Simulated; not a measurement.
# PHg, Hartree-Fock: a self-consistent calculation at fixed positions

Program: an electronic-structure code (development build), plane waves with its own PAW datasets. The cell is a known structure type with other elements put in, then strained and with its atoms displaced. It was generated, and needn't be a real material.

## Input

Lengths are in Å, energies in eV and positions fractional. Keys for the starting density, mixing and convergence are left out.

```yaml
crystal:
  lattice:
    - [-0.029717, 3.021085, 2.94859]
    - [2.88065, 0.000944, 2.91793]
    - [2.877726, 2.9875, 0.003868]
  atoms:
    - { symbol: P, position: [0.293582, 0.23213, 0.220068] }
    - { symbol: Hg, position: [0.029205, 0.94018, 0.983757] }
kpoints:
  mp_grid: { grid: [3, 3, 3], shift: [0, 0, 0] }
magnetization:
  spin_polarized: false
scf:
  occupations: { method: fermi_dirac }
hamiltonian:
  pseudopotentials: { kind: paw }
  xc: hf
basis:
  ecutwfc: 420
```

## Result

The hybrid ran on the mesh above. Its free energy and density were then corrected to a 5×5×5 mesh, by adding the change that a PBE run showed between the two meshes.

- Free energy: -14422.1678 eV per cell, -7211.0839 eV per atom (its zero depends on the PAW datasets)
- Valence electrons: 25
- k-points at the start of the run: 14
- Spin: not polarised

Electrons near each atom are the smooth valence density's integral over a sphere (radii in Å: P 1.39, Hg 1.40). The spheres may overlap, only waves up to 11 Å⁻¹ are summed, and the values aren't ionic charges.

| Atom | Electrons |
|---|---|
| P 1 | 4.41 |
| Hg 2 | 18.70 |

Long-wave Fourier components of the smooth valence density, as its integral over the cell times exp(-iG·r), in electrons:

| h k l | d, Å | Re | Im |
|---|---|---|---|
| 1 0 0 | 3.433 | 13.0 | -4.62 |
| 1 1 1 | 3.387 | 13.0 | 6.16 |
| 0 1 0 | 3.386 | 12.9 | 2.88 |
| 0 0 1 | 3.382 | 14.0 | -0.74 |
| 1 0 1 | 3.003 | 10.8 | -0.88 |
| 1 1 0 | 2.931 | 10.5 | 2.59 |
| 0 1 1 | 2.894 | 9.27 | 5.12 |
| 2 1 1 | 2.110 | 8.81 | 0.84 |
| 1 -1 0 | 2.095 | 7.41 | -4.59 |
| 0 1 -1 | 2.086 | 8.39 | 2.24 |
| 1 1 2 | 2.073 | 8.05 | 3.28 |
| 1 0 -1 | 2.069 | 8.19 | -2.47 |
| 1 2 1 | 2.050 | 6.70 | 5.10 |
| 2 0 1 | 1.814 | 6.33 | -1.73 |

This state isn't known to be the ground state.
